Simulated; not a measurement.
# Ca4B6Ag2, a composed functional: a self-consistent calculation at fixed positions

Program: an electronic-structure code (development build), plane waves with its own PAW datasets. The cell is a known structure type with other elements put in, at an estimated volume. It was generated, and needn't be a real material.

## Input

Lengths are in Å, energies in eV and positions fractional. Keys for the starting density, mixing and convergence are left out.

```yaml
crystal:
  lattice:
    - [-3.83286, 6.633636, 0.0]
    - [3.83286, 0.0, 3.985436]
    - [3.83286, 6.633636, 0.0]
  atoms:
    - { symbol: Ca, position: [0.24885, 0.4977, 0.75115] }
    - { symbol: Ca, position: [0.75115, 0.5023, 0.24885] }
    - { symbol: Ca, position: [0.25, 0.5, 0.25] }
    - { symbol: Ca, position: [0.75, 0.5, 0.75] }
    - { symbol: B, position: [0.83667, 0.0, 0.32473] }
    - { symbol: B, position: [0.16333, 0.0, 0.67527] }
    - { symbol: B, position: [0.67527, 0.0, 0.16333] }
    - { symbol: B, position: [0.32473, 0.0, 0.83667] }
    - { symbol: B, position: [0.1618, 0.0, 0.1618] }
    - { symbol: B, position: [0.8382, 0.0, 0.8382] }
    - { symbol: Ag, position: [0.66668, 0.0, 0.66668] }
    - { symbol: Ag, position: [0.33332, 0.0, 0.33332] }
kpoints:
  mp_grid: { grid: [4, 5, 4], shift: [0.5, 0.0, 0.5] }
magnetization:
  spin_polarized: false
scf:
  occupations: { method: gaussian, width: 0.1198 }
  lower_state_search: "off"
hamiltonian:
  pseudopotentials: { kind: paw }
  xc: { exchange: r2scan, correlation: pbesol }
basis:
  ecutwfc: 500
```

## Result

- Free energy: -23464.9108 eV per cell, -1955.4092 eV per atom (its zero depends on the PAW datasets)
- Energy extrapolated to zero smearing: -23464.8955 eV per cell
- Valence electrons: 96
- k-points at the start of the run: 26
- Spin: not polarised

Electrons near each atom are the smooth valence density's integral over a sphere (radii in Å: Ca 1.40, B 1.15, Ag 1.40). The spheres may overlap, only waves up to 11 Å⁻¹ are summed, and the values aren't ionic charges.

| Atom | Electrons |
|---|---|
| Ca 1 | 8.45 |
| Ca 2 | 8.45 |
| Ca 3 | 8.46 |
| Ca 4 | 8.46 |
| B 5 | 2.47 |
| B 6 | 2.47 |
| B 7 | 2.47 |
| B 8 | 2.47 |
| B 9 | 2.46 |
| B 10 | 2.46 |
| Ag 11 | 18.41 |
| Ag 12 | 18.41 |

Long-wave Fourier components of the smooth valence density, as its integral over the cell times exp(-iG·r), in electrons:

| h k l | d, Å | Re | Im |
|---|---|---|---|
| 1 0 1 | 6.634 | -14.1 | 0.00 |
| 0 0 1 | 5.101 | -13.4 | 0.00 |
| 0 1 1 | 5.101 | -13.4 | 0.00 |
| 1 0 0 | 5.101 | -13.4 | 0.00 |
| 1 -1 0 | 5.101 | -13.4 | 0.00 |
| 0 1 0 | 3.985 | 14.3 | 0.00 |
| 1 -1 -1 | 3.833 | 25.5 | 0.00 |
| 1 0 2 | 3.453 | 24.4 | 0.00 |
| 1 1 2 | 3.453 | 24.4 | 0.00 |
| 2 0 1 | 3.453 | 24.4 | 0.00 |
| 2 -1 1 | 3.453 | 24.4 | 0.00 |
| 1 1 1 | 3.416 | -11.8 | 0.00 |
| 1 -1 1 | 3.416 | -11.8 | 0.00 |
| 0 1 2 | 3.319 | 6.10 | 0.00 |

This state isn't known to be the ground state.
